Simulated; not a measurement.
# Sr2Ru2, PBE: a self-consistent calculation at fixed positions

Program: an electronic-structure code (development build), plane waves with its own PAW datasets. The cell is a known structure type with other elements put in, then strained and with its atoms displaced. It was generated, and needn't be a real material.

## Input

Lengths are in Å, energies in eV and positions fractional. Keys for the starting density, mixing and convergence are left out.

```yaml
crystal:
  lattice:
    - [4.097031, 0.009545, 0.005703]
    - [2.035041, -5.747151, 0.005735]
    - [-0.006541, 0.002342, -4.678267]
  atoms:
    - { symbol: Sr, position: [0.140138, 0.683504, 0.769027] }
    - { symbol: Sr, position: [0.864857, 0.261169, 0.303455] }
    - { symbol: Ru, position: [0.414151, 0.140209, 0.753873] }
    - { symbol: Ru, position: [0.532511, 0.882245, 0.229043] }
kpoints:
  mp_grid: { grid: [5, 3, 4], shift: [0.0, 0.5, 0.0] }
magnetization:
  spin_polarized: false
scf:
  occupations: { method: fermi_dirac }
  lower_state_search: "off"
hamiltonian:
  pseudopotentials: { kind: paw }
  xc: pbe
basis:
  ecutwfc: 420
```

## Result

- Free energy: -18843.0294 eV per cell, -4710.7573 eV per atom (its zero depends on the PAW datasets)
- Energy extrapolated to zero smearing: -18842.8794 eV per cell
- Valence electrons: 52
- k-points at the start of the run: 31
- Spin: not polarised

Electrons near each atom are the smooth valence density's integral over a sphere (radii in Å: Sr 1.40, Ru 1.40). The spheres may overlap, only waves up to 11 Å⁻¹ are summed, and the values aren't ionic charges.

| Atom | Electrons |
|---|---|
| Sr 1 | 8.08 |
| Sr 2 | 8.16 |
| Ru 3 | 14.92 |
| Ru 4 | 14.90 |

Long-wave Fourier components of the smooth valence density, as its integral over the cell times exp(-iG·r), in electrons:

| h k l | d, Å | Re | Im |
|---|---|---|---|
| 0 1 0 | 5.752 | 15.5 | -2.03 |
| 0 0 1 | 4.678 | 0.58 | 0.43 |
| 1 0 0 | 3.865 | -13.6 | -3.75 |
| 1 1 0 | 3.854 | -14.1 | -0.96 |
| 0 1 -1 | 3.631 | -4.68 | 6.27 |
| 0 1 1 | 3.628 | 6.86 | 0.29 |
| 1 0 -1 | 2.983 | -15.7 | -2.52 |
| 1 1 -1 | 2.979 | 13.1 | 2.85 |
| 1 0 1 | 2.976 | 11.5 | -0.28 |
| 1 1 1 | 2.970 | -17.2 | -0.89 |
| 0 2 0 | 2.876 | -8.20 | -2.49 |
| 1 -1 0 | 2.806 | -14.2 | -0.22 |
| 1 2 0 | 2.793 | -13.2 | -2.71 |
| 0 2 -1 | 2.451 | -17.4 | 1.60 |

This state isn't known to be the ground state.
